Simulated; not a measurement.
# Er2O2S4, r2SCAN +U: a self-consistent calculation at fixed positions

Program: an electronic-structure code (development build), plane waves with its own PAW datasets. The cell is a known structure type with other elements put in, at an estimated volume. It was generated, and needn't be a real material.

## Input

Lengths are in Å, energies in eV and positions fractional. Keys for the starting density, mixing and convergence are left out.

```yaml
crystal:
  lattice:
    - [3.53206597, 0.0, 0.0]
    - [-1.76603299, 3.05885936, 0.0]
    - [-3.53206597, 2.03924023, 12.53814819]
  atoms:
    - { symbol: Er, position: [0.5, 0.5, 0.25] }
    - { symbol: Er, position: [0.5, 0.5, 0.75] }
    - { symbol: O, position: [0.0, 0.0, 0.0] }
    - { symbol: O, position: [0.0, 0.0, 0.5] }
    - { symbol: S, position: [0.23536, 0.76464, 0.35304] }
    - { symbol: S, position: [0.23536, 0.76464, 0.85304] }
    - { symbol: S, position: [0.76464, 0.23536, 0.14696] }
    - { symbol: S, position: [0.76464, 0.23536, 0.64696] }
kpoints:
  mp_grid: { grid: [6, 6, 2], shift: [0.0, 0.0, 0.0] }
magnetization:
  spin_polarized: true
scf:
  occupations: { method: fermi_dirac }
hamiltonian:
  pseudopotentials: { kind: paw }
  xc: r2scan
  hubbard:
    projectors: all-electron-ortho-atomic
    sites: [{ species: Er, l: f, u_eff: 5.34 }]
basis:
  ecutwfc: 500
```

## Result

- Free energy: -28954.7707 eV per cell, -3619.3463 eV per atom (its zero depends on the PAW datasets)
- Energy extrapolated to zero smearing: -28954.7419 eV per cell
- Valence electrons: 80
- k-points at the start of the run: 40 (the crystal's symmetry wasn't imposed)
- Spin: collinear
- Total spin moment of the cell: about 0.0 μB

Electrons near each atom are the smooth valence density's integral over a sphere (radii in Å: Er 1.40, O 0.95, S 1.32). The spheres may overlap, only waves up to 11 Å⁻¹ are summed, and the values aren't ionic charges. The spin moments are the program's own, from other spheres that don't overlap.

| Atom | Electrons | Spin moment, μB |
|---|---|---|
| Er 1 | 20.55 | -2.99 |
| Er 2 | 20.55 | 2.99 |
| O 3 | 5.09 | -1.78 |
| O 4 | 5.09 | 1.78 |
| S 5 | 5.57 | 0.25 |
| S 6 | 5.57 | -0.25 |
| S 7 | 5.57 | -0.20 |
| S 8 | 5.57 | 0.20 |

Long-wave Fourier components of the smooth valence density, as its integral over the cell times exp(-iG·r), in electrons:

| h k l | d, Å | Re | Im |
|---|---|---|---|
| 0 0 2 | 6.269 | -33.3 | 0.00 |
| 0 0 4 | 3.135 | 29.1 | 0.00 |
| 0 1 0 | 3.019 | -19.4 | 0.00 |
| 1 -1 -2 | 3.019 | -19.4 | 0.00 |
| 1 0 0 | 3.019 | -19.4 | 0.00 |
| 0 1 2 | 2.909 | 26.6 | 0.00 |
| 1 -1 0 | 2.909 | 26.6 | 0.00 |
| 1 0 -2 | 2.909 | 26.6 | 0.00 |
| 0 1 -2 | 2.564 | 40.3 | 0.00 |
| 1 -1 -4 | 2.564 | 40.3 | 0.00 |
| 1 0 2 | 2.564 | 40.3 | 0.00 |
| 0 1 4 | 2.373 | -14.0 | 0.00 |
| 1 -1 2 | 2.373 | -14.0 | 0.00 |
| 1 0 -4 | 2.373 | -14.0 | 0.00 |

This state isn't known to be the ground state. An open f shell has many self-consistent states, and a run often ends in a higher one.
